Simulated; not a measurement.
# O3Sr2Cu, B3LYP5: a self-consistent calculation at fixed positions

Program: an electronic-structure code (development build), plane waves with its own PAW datasets. The cell is strained, with displaced atoms. It was generated, and needn't be a real material.

## Input

Lengths are in Å, energies in eV and positions fractional. Keys for the starting density, mixing and convergence are left out.

```yaml
crystal:
  lattice:
    - [0.105777, 0.108335, 3.503164]
    - [0.083911, -4.081631, -0.121097]
    - [6.54758, 1.850403, -1.499053]
  atoms:
    - { symbol: O, position: [0.003226, 0.010256, 0.98181] }
    - { symbol: Sr, position: [0.357856, 0.81164, 0.695805] }
    - { symbol: Sr, position: [0.631407, 0.157589, 0.325438] }
    - { symbol: Cu, position: [0.984821, 0.485331, 0.010814], spin: 0.7 }
    - { symbol: O, position: [0.184049, 0.66506, 0.282255] }
    - { symbol: O, position: [0.870552, 0.293701, 0.701415] }
  symmetry: { detect: false, time_reversal: true }
kpoints:
  mp_grid: { grid: [3, 3, 2], shift: [0, 0, 0] }
magnetization:
  spin_polarized: true
scf:
  occupations: { method: fermi_dirac }
hamiltonian:
  pseudopotentials: { kind: paw }
  xc: b3lyp5
basis:
  ecutwfc: 420
```

## Result

- Free energy: -15442.9668 eV per cell, -2573.8278 eV per atom (its zero depends on the PAW datasets)
- Energy extrapolated to zero smearing: -15442.9668 eV per cell
- Valence electrons: 57
- k-points at the start of the run: 10
- Spin: collinear
- Total spin moment of the cell: about 1.0 μB

Electrons near each atom are the smooth valence density's integral over a sphere (radii in Å: O 0.95, Sr 1.40, Cu 1.40). The spheres may overlap, only waves up to 11 Å⁻¹ are summed, and the values aren't ionic charges. The spin moments are the program's own, from other spheres that don't overlap.

| Atom | Electrons | Spin moment, μB |
|---|---|---|
| O 1 | 5.66 | 0.17 |
| Sr 2 | 8.07 | 0.00 |
| Sr 3 | 8.08 | 0.00 |
| Cu 4 | 18.93 | 0.65 |
| O 5 | 5.69 | 0.07 |
| O 6 | 5.65 | 0.08 |

Long-wave Fourier components of the smooth valence density, as its integral over the cell times exp(-iG·r), in electrons:

| h k l | d, Å | Re | Im |
|---|---|---|---|
| 0 0 1 | 6.629 | 14.1 | -0.23 |
| 0 1 0 | 3.942 | -9.05 | -1.80 |
| 0 1 -1 | 3.846 | -11.3 | -2.88 |
| 1 0 0 | 3.430 | 18.5 | 0.18 |
| 1 0 -1 | 3.329 | 21.5 | -0.13 |
| 0 0 2 | 3.314 | 3.96 | -0.92 |
| 0 1 1 | 3.063 | -10.3 | 1.27 |
| 0 1 -2 | 2.932 | -10.8 | -6.36 |
| 1 0 1 | 2.826 | 18.4 | 1.52 |
| 1 -1 0 | 2.737 | -25.8 | 3.15 |
| 1 0 -2 | 2.663 | 18.0 | 5.45 |
| 1 1 -1 | 2.574 | -24.1 | -4.93 |
| 1 -1 1 | 2.547 | -7.32 | 1.15 |
| 1 -1 -1 | 2.514 | -1.62 | -2.41 |

This state isn't known to be the ground state.
